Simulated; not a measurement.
# NaB, r2SCAN: a self-consistent calculation at fixed positions

Program: an electronic-structure code (development build), plane waves with its own PAW datasets. The cell is a known structure type with other elements put in, then strained and with its atoms displaced. It was generated, and needn't be a real material.

## Input

Lengths are in Å, energies in eV and positions fractional. Keys for the starting density, mixing and convergence are left out.

```yaml
crystal:
  lattice:
    - [0.000959, 2.403467, 2.421509]
    - [2.377255, -0.011991, 2.434459]
    - [2.355474, 2.394635, 0.00979]
  atoms:
    - { symbol: Na, position: [0.983305, 0.006976, 0.099411] }
    - { symbol: B, position: [0.526903, 0.455619, 0.494127] }
kpoints:
  mp_grid: { grid: [6, 6, 6], shift: [0.0, 0.5, 0.0] }
magnetization:
  spin_polarized: false
scf:
  occupations: { method: fermi_dirac }
  lower_state_search: "off"
hamiltonian:
  pseudopotentials: { kind: paw }
  xc: r2scan
basis:
  ecutwfc: 500
```

## Result

- Free energy: -1640.4290 eV per cell, -820.2145 eV per atom (its zero depends on the PAW datasets)
- Energy extrapolated to zero smearing: -1640.4179 eV per cell
- Valence electrons: 12
- k-points at the start of the run: 108
- Spin: not polarised

Electrons near each atom are the smooth valence density's integral over a sphere (radii in Å: Na 1.40, B 1.15). The spheres may overlap, only waves up to 11 Å⁻¹ are summed, and the values aren't ionic charges.

| Atom | Electrons |
|---|---|
| Na 1 | 8.85 |
| B 2 | 2.26 |

Long-wave Fourier components of the smooth valence density, as its integral over the cell times exp(-iG·r), in electrons:

| h k l | d, Å | Re | Im |
|---|---|---|---|
| 0 1 0 | 2.787 | 5.39 | -0.58 |
| 1 1 1 | 2.768 | 4.37 | -3.60 |
| 1 0 0 | 2.767 | 5.32 | 0.86 |
| 0 0 1 | 2.753 | 4.14 | -3.79 |
| 1 1 0 | 2.423 | 6.73 | 0.45 |
| 1 0 1 | 2.405 | 5.92 | -3.05 |
| 0 1 1 | 2.366 | 5.34 | -3.39 |
| 0 1 -1 | 1.708 | 4.05 | 2.59 |
| 2 1 1 | 1.706 | 4.33 | -2.05 |
| 1 2 1 | 1.701 | 3.96 | -2.56 |
| 1 -1 0 | 1.694 | 4.71 | 0.60 |
| 1 0 -1 | 1.685 | 3.58 | 3.01 |
| 1 1 2 | 1.679 | 1.87 | -4.19 |
| 1 2 0 | 1.462 | 3.86 | 0.05 |

This state isn't known to be the ground state.
